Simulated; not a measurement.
# YO6Sr2Os, PBEsol: a self-consistent calculation at fixed positions

Program: an electronic-structure code (development build), plane waves with its own PAW datasets. The cell is a crystal's, with a point defect. It was generated, and needn't be a real material.

## Input

Lengths are in Å, energies in eV and positions fractional. Keys for the starting density, mixing and convergence are left out.

```yaml
crystal:
  lattice:
    - [-0.076173, 4.310869, 4.258727]
    - [3.868077, 0.139172, 4.043382]
    - [4.086559, 4.314006, -0.07931]
  atoms:
    - { symbol: "Y", position: [0.508814, 0.486735, 0.504091] }
    - { symbol: O, position: [0.745317, 0.228517, 0.260137] }
    - { symbol: O, position: [0.265368, 0.734352, 0.277265] }
    - { symbol: O, position: [0.246042, 0.768741, 0.736663] }
    - { symbol: O, position: [0.731998, 0.238146, 0.777759] }
    - { symbol: O, position: [0.264333, 0.233295, 0.75849] }
    - { symbol: O, position: [0.754851, 0.749365, 0.240312] }
    - { symbol: Sr, position: [0.265643, 0.211623, 0.272281] }
    - { symbol: Sr, position: [0.758161, 0.74417, 0.742982] }
    - { symbol: Os, position: [0.998609, 0.008155, 0.004467] }
kpoints:
  mp_grid: { grid: [4, 4, 4], shift: [0.5, 0.0, 0.5] }
magnetization:
  spin_polarized: false
scf:
  occupations: { method: gaussian, width: 0.0768 }
  lower_state_search: "off"
hamiltonian:
  pseudopotentials: { kind: paw }
  xc: pbesol
total_charge: -1
basis:
  ecutwfc: 420
```

## Result

- Free energy: -25392.0498 eV per cell, -2539.2050 eV per atom (its zero depends on the PAW datasets)
- Energy extrapolated to zero smearing: -25392.0356 eV per cell
- Valence electrons: 84
- k-points at the start of the run: 32
- Spin: not polarised

Electrons near each atom are the smooth valence density's integral over a sphere (radii in Å: Y 1.40, O 0.95, Sr 1.40, Os 1.40). The spheres may overlap, only waves up to 11 Å⁻¹ are summed, and the values aren't ionic charges.

| Atom | Electrons |
|---|---|
| Y 1 | 9.97 |
| O 2 | 5.77 |
| O 3 | 5.67 |
| O 4 | 5.71 |
| O 5 | 5.66 |
| O 6 | 5.68 |
| O 7 | 5.66 |
| Sr 8 | 8.02 |
| Sr 9 | 8.00 |
| Os 10 | 15.10 |

Long-wave Fourier components of the smooth valence density, as its integral over the cell times exp(-iG·r), in electrons:

| h k l | d, Å | Re | Im |
|---|---|---|---|
| 0 0 1 | 4.907 | 3.05 | -0.09 |
| 1 0 0 | 4.895 | 2.68 | 0.53 |
| 1 1 1 | 4.771 | 3.82 | -0.75 |
| 0 1 0 | 4.565 | 7.58 | -0.98 |
| 1 0 1 | 4.239 | 17.0 | 2.28 |
| 1 1 0 | 4.181 | 16.6 | 0.32 |
| 0 1 1 | 4.006 | 16.5 | -2.11 |
| 2 1 1 | 3.029 | 14.9 | 0.43 |
| 1 0 -1 | 3.003 | 14.4 | 1.96 |
| 1 1 2 | 2.966 | 14.5 | 0.45 |
| 0 1 -1 | 2.927 | 13.7 | -0.75 |
| 1 -1 0 | 2.860 | 13.2 | -2.53 |
| 1 2 1 | 2.793 | 12.9 | -0.14 |
| 2 1 0 | 2.583 | 0.25 | -0.38 |

This state isn't known to be the ground state.
